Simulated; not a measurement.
# Gd2F2ClPd, revPBE: a self-consistent calculation at fixed positions

Program: an electronic-structure code (development build), plane waves with its own PAW datasets. The cell is a crystal's, with a point defect. It was generated, and needn't be a real material.

## Input

Lengths are in Å, energies in eV and positions fractional. Keys for the starting density, mixing and convergence are left out.

```yaml
crystal:
  lattice:
    - [4.039503, 0.020985, -0.01376]
    - [0.020985, 4.024515, -0.0287]
    - [-0.023205, -0.0484, 6.660333]
  atoms:
    - { symbol: Gd, position: [0.281027, 0.278335, 0.200611] }
    - { symbol: Gd, position: [0.706849, 0.747804, 0.76408] }
    - { symbol: F, position: [0.729476, 0.273067, 0.002272] }
    - { symbol: F, position: [0.266027, 0.734515, 0.984138] }
    - { symbol: Cl, position: [0.229603, 0.229569, 0.6489] }
    - { symbol: Pd, position: [0.758168, 0.751682, 0.336493] }
kpoints:
  mp_grid: { grid: [5, 5, 3], shift: [0.0, 0.0, 0.0] }
magnetization:
  spin_polarized: false
scf:
  occupations: { method: gaussian, width: 0.2815 }
  lower_state_search: "off"
hamiltonian:
  pseudopotentials: { kind: paw }
  xc: revpbe
total_charge: -1
basis:
  ecutwfc: 420
```

## Result

- Free energy: -28341.4393 eV per cell, -4723.5732 eV per atom (its zero depends on the PAW datasets)
- Energy extrapolated to zero smearing: -28340.4320 eV per cell
- Valence electrons: 76
- k-points at the start of the run: 38
- Spin: not polarised

Electrons near each atom are the smooth valence density's integral over a sphere (radii in Å: Gd 1.40, F 0.96, Cl 1.28, Pd 1.40). The spheres may overlap, only waves up to 11 Å⁻¹ are summed, and the values aren't ionic charges.

| Atom | Electrons |
|---|---|
| Gd 1 | 16.04 |
| Gd 2 | 16.02 |
| F 3 | 6.76 |
| F 4 | 6.76 |
| Cl 5 | 6.35 |
| Pd 6 | 17.45 |

Long-wave Fourier components of the smooth valence density, as its integral over the cell times exp(-iG·r), in electrons:

| h k l | d, Å | Re | Im |
|---|---|---|---|
| 0 0 1 | 6.660 | 7.27 | -8.05 |
| 1 0 0 | 4.039 | -6.12 | 9.18 |
| 0 1 0 | 4.024 | -3.21 | 9.68 |
| 0 1 -1 | 3.466 | 6.63 | -8.92 |
| 1 0 -1 | 3.464 | 4.33 | -5.66 |
| 1 0 1 | 3.443 | -10.3 | -7.96 |
| 0 1 1 | 3.422 | -11.5 | -4.66 |
| 0 0 2 | 3.330 | -16.5 | 3.75 |
| 1 1 0 | 2.866 | -23.1 | 0.56 |
| 1 -1 0 | 2.836 | 24.0 | 1.58 |
| 1 1 -1 | 2.647 | 6.67 | -5.55 |
| 1 1 1 | 2.618 | 20.6 | 7.14 |
| 1 -1 1 | 2.614 | -16.2 | -6.78 |
| 1 -1 -1 | 2.604 | -10.1 | 6.78 |

This state isn't known to be the ground state.
